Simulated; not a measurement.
# Ni2Sb8Ca2, PBEsol: a self-consistent calculation at fixed positions

Program: an electronic-structure code (development build), plane waves with its own PAW datasets. The cell is a known structure type with other elements put in, at an estimated volume. It was generated, and needn't be a real material.

## Input

Lengths are in Å, energies in eV and positions fractional. Keys for the starting density, mixing and convergence are left out.

```yaml
crystal:
  lattice:
    - [4.485379, 0.0, 0.0]
    - [2.24269, -8.433145, 0.0]
    - [0.0, 0.0, -7.433846]
  atoms:
    - { symbol: Ni, position: [0.776, 0.448, 0.75] }
    - { symbol: Ni, position: [0.224, 0.552, 0.25] }
    - { symbol: Sb, position: [0.927, 0.146, 0.75] }
    - { symbol: Sb, position: [0.073, 0.854, 0.25] }
    - { symbol: Sb, position: [0.5, 0.0, 0.0] }
    - { symbol: Sb, position: [0.5, 0.0, 0.5] }
    - { symbol: Ca, position: [0.118, 0.764, 0.75] }
    - { symbol: Ca, position: [0.882, 0.236, 0.25] }
    - { symbol: Sb, position: [0.3154, 0.3692, 0.953] }
    - { symbol: Sb, position: [0.6846, 0.6308, 0.453] }
    - { symbol: Sb, position: [0.6846, 0.6308, 0.047] }
    - { symbol: Sb, position: [0.3154, 0.3692, 0.547] }
kpoints:
  mp_grid: { grid: [4, 2, 3], shift: [0.5, 0.5, 0.0] }
magnetization:
  spin_polarized: false
scf:
  occupations: { method: fermi_dirac }
  lower_state_search: "off"
hamiltonian:
  pseudopotentials: { kind: paw }
  xc: pbesol
basis:
  ecutwfc: 420
```

## Result

- Free energy: -66464.6056 eV per cell, -5538.7171 eV per atom (its zero depends on the PAW datasets)
- Energy extrapolated to zero smearing: -66464.4894 eV per cell
- Valence electrons: 176
- k-points at the start of the run: 8
- Spin: not polarised

Electrons near each atom are the smooth valence density's integral over a sphere (radii in Å: Ni 1.38, Sb 1.40, Ca 1.40). The spheres may overlap, only waves up to 11 Å⁻¹ are summed, and the values aren't ionic charges.

| Atom | Electrons |
|---|---|
| Ni 1 | 17.66 |
| Ni 2 | 17.66 |
| Sb 3 | 13.13 |
| Sb 4 | 13.13 |
| Sb 5 | 13.07 |
| Sb 6 | 13.07 |
| Ca 7 | 8.39 |
| Ca 8 | 8.39 |
| Sb 9 | 13.14 |
| Sb 10 | 13.14 |
| Sb 11 | 13.14 |
| Sb 12 | 13.14 |

Long-wave Fourier components of the smooth valence density, as its integral over the cell times exp(-iG·r), in electrons:

| h k l | d, Å | Re | Im |
|---|---|---|---|
| 0 1 0 | 8.433 | -24.4 | 0.00 |
| 0 1 1 | 5.577 | 25.2 | 0.00 |
| 0 1 -1 | 5.577 | -25.2 | 0.00 |
| 1 0 0 | 4.335 | -4.83 | 0.00 |
| 1 1 0 | 4.335 | -4.85 | 0.00 |
| 0 2 0 | 4.217 | 24.1 | 0.00 |
| 1 0 1 | 3.745 | -18.8 | 0.00 |
| 1 0 -1 | 3.745 | 18.8 | 0.00 |
| 1 1 1 | 3.745 | 18.8 | 0.00 |
| 1 1 -1 | 3.745 | -18.8 | 0.00 |
| 0 0 2 | 3.717 | -8.46 | 0.00 |
| 0 2 1 | 3.668 | -12.4 | 0.00 |
| 0 2 -1 | 3.668 | 12.4 | 0.00 |
| 1 2 0 | 3.506 | 0.26 | 0.00 |

This state isn't known to be the ground state.
